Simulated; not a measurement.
# Sm2Si2Sb4, a composed functional: a self-consistent calculation at fixed positions

Program: an electronic-structure code (development build), plane waves with its own PAW datasets. The cell is a known structure type with other elements put in, then strained and with its atoms displaced. It was generated, and needn't be a real material.

## Input

Lengths are in Å, energies in eV and positions fractional. Keys for the starting density, mixing and convergence are left out.

```yaml
crystal:
  lattice:
    - [4.311615, 0.024254, -0.009678]
    - [2.093625, -11.126125, 0.018828]
    - [0.009731, 0.009281, -4.336378]
  atoms:
    - { symbol: Sm, position: [0.149782, 0.72016, 0.742871] }
    - { symbol: Sm, position: [0.856226, 0.276747, 0.259376] }
    - { symbol: Si, position: [0.146424, 0.002108, 0.994784] }
    - { symbol: Si, position: [0.869651, 0.997138, 0.521118] }
    - { symbol: Sb, position: [0.406355, 0.186556, 0.766455] }
    - { symbol: Sb, position: [0.565034, 0.809348, 0.241298] }
    - { symbol: Sb, position: [0.747952, 0.50631, 0.744529] }
    - { symbol: Sb, position: [0.244312, 0.50505, 0.260312] }
kpoints:
  mp_grid: { grid: [4, 2, 4], shift: [0.5, 0.0, 0.5] }
magnetization:
  spin_polarized: false
scf:
  occupations: { method: fermi_dirac }
  lower_state_search: "off"
hamiltonian:
  pseudopotentials: { kind: paw }
  xc:
    exchange: { pbe: { weight: 1.0, kappa: 0.537, mu: 0.121 } }
    correlation: { pbe: { weight: 1.0, beta: 0.0531 } }
basis:
  ecutwfc: 420
```

## Result

- Free energy: -43099.4315 eV per cell, -5387.4289 eV per atom (its zero depends on the PAW datasets)
- Energy extrapolated to zero smearing: -43098.6083 eV per cell
- Valence electrons: 100
- k-points at the start of the run: 16
- Spin: not polarised

Electrons near each atom are the smooth valence density's integral over a sphere (radii in Å: Sm 1.40, Si 1.40, Sb 1.40). The spheres may overlap, only waves up to 11 Å⁻¹ are summed, and the values aren't ionic charges.

| Atom | Electrons |
|---|---|
| Sm 1 | 13.75 |
| Sm 2 | 13.70 |
| Si 3 | 3.17 |
| Si 4 | 3.10 |
| Sb 5 | 13.15 |
| Sb 6 | 13.12 |
| Sb 7 | 13.14 |
| Sb 8 | 13.14 |

Long-wave Fourier components of the smooth valence density, as its integral over the cell times exp(-iG·r), in electrons:

| h k l | d, Å | Re | Im |
|---|---|---|---|
| 0 1 0 | 11.138 | -15.9 | 1.13 |
| 0 2 0 | 5.569 | -11.8 | -2.71 |
| 0 0 1 | 4.336 | -0.50 | 0.35 |
| 1 0 0 | 4.242 | -3.04 | -2.19 |
| 1 1 0 | 4.224 | 0.35 | -2.03 |
| 0 1 -1 | 4.047 | 3.49 | -0.75 |
| 0 1 1 | 4.035 | 0.43 | -0.11 |
| 1 -1 0 | 3.747 | -14.1 | 0.61 |
| 0 3 0 | 3.713 | -25.6 | 1.78 |
| 1 2 0 | 3.710 | -8.83 | 0.59 |
| 0 2 -1 | 3.428 | -21.7 | -1.17 |
| 0 2 1 | 3.414 | 19.4 | 0.33 |
| 1 -2 0 | 3.116 | 14.1 | 1.28 |
| 1 3 0 | 3.081 | 12.2 | 2.23 |

This state isn't known to be the ground state.
